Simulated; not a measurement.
# PrB6, PBE: a self-consistent calculation at fixed positions

Program: an electronic-structure code (development build), plane waves with its own PAW datasets. The cell is a known structure type with other elements put in, at an estimated volume. It was generated, and needn't be a real material.

## Input

Lengths are in Å, energies in eV and positions fractional. Keys for the starting density, mixing and convergence are left out.

```yaml
crystal:
  lattice:
    - [4.233058, 0.0, 0.0]
    - [0.0, 4.233058, 0.0]
    - [0.0, 0.0, 4.233058]
  atoms:
    - { symbol: Pr, position: [0.0, 0.0, 0.0] }
    - { symbol: B, position: [0.5, 0.5, 0.207] }
    - { symbol: B, position: [0.5, 0.5, 0.793] }
    - { symbol: B, position: [0.207, 0.5, 0.5] }
    - { symbol: B, position: [0.793, 0.5, 0.5] }
    - { symbol: B, position: [0.5, 0.207, 0.5] }
    - { symbol: B, position: [0.5, 0.793, 0.5] }
kpoints:
  mp_grid: { grid: [4, 4, 4], shift: [0.0, 0.0, 0.0] }
magnetization:
  spin_polarized: false
scf:
  occupations: { method: cold, width: 0.2001 }
  lower_state_search: "off"
hamiltonian:
  pseudopotentials: { kind: paw }
  xc: pbe
basis:
  ecutwfc: 420
```

## Result

- Free energy: -7872.6586 eV per cell, -1124.6655 eV per atom (its zero depends on the PAW datasets)
- Energy extrapolated to zero smearing: -7872.6068 eV per cell
- Valence electrons: 31
- k-points at the start of the run: 10
- Spin: not polarised

Electrons near each atom are the smooth valence density's integral over a sphere (radii in Å: Pr 1.40, B 1.15). The spheres may overlap, only waves up to 11 Å⁻¹ are summed, and the values aren't ionic charges.

| Atom | Electrons |
|---|---|
| Pr 1 | 10.33 |
| B 2 | 3.49 |
| B 3 | 3.49 |
| B 4 | 3.49 |
| B 5 | 3.49 |
| B 6 | 3.49 |
| B 7 | 3.49 |

Long-wave Fourier components of the smooth valence density, as its integral over the cell times exp(-iG·r), in electrons:

| h k l | d, Å | Re | Im |
|---|---|---|---|
| 0 0 1 | 4.233 | 0.98 | 0.00 |
| 0 1 0 | 4.233 | 0.98 | 0.00 |
| 1 0 0 | 4.233 | 0.98 | 0.00 |
| 0 1 1 | 2.993 | 6.86 | 0.00 |
| 0 1 -1 | 2.993 | 6.86 | 0.00 |
| 1 0 1 | 2.993 | 6.86 | 0.00 |
| 1 0 -1 | 2.993 | 6.86 | 0.00 |
| 1 1 0 | 2.993 | 6.86 | 0.00 |
| 1 -1 0 | 2.993 | 6.86 | 0.00 |
| 1 1 1 | 2.444 | 5.58 | 0.00 |
| 1 1 -1 | 2.444 | 5.58 | 0.00 |
| 1 -1 1 | 2.444 | 5.58 | 0.00 |
| 1 -1 -1 | 2.444 | 5.58 | 0.00 |
| 0 0 2 | 2.116 | 4.38 | 0.00 |

This state isn't known to be the ground state.
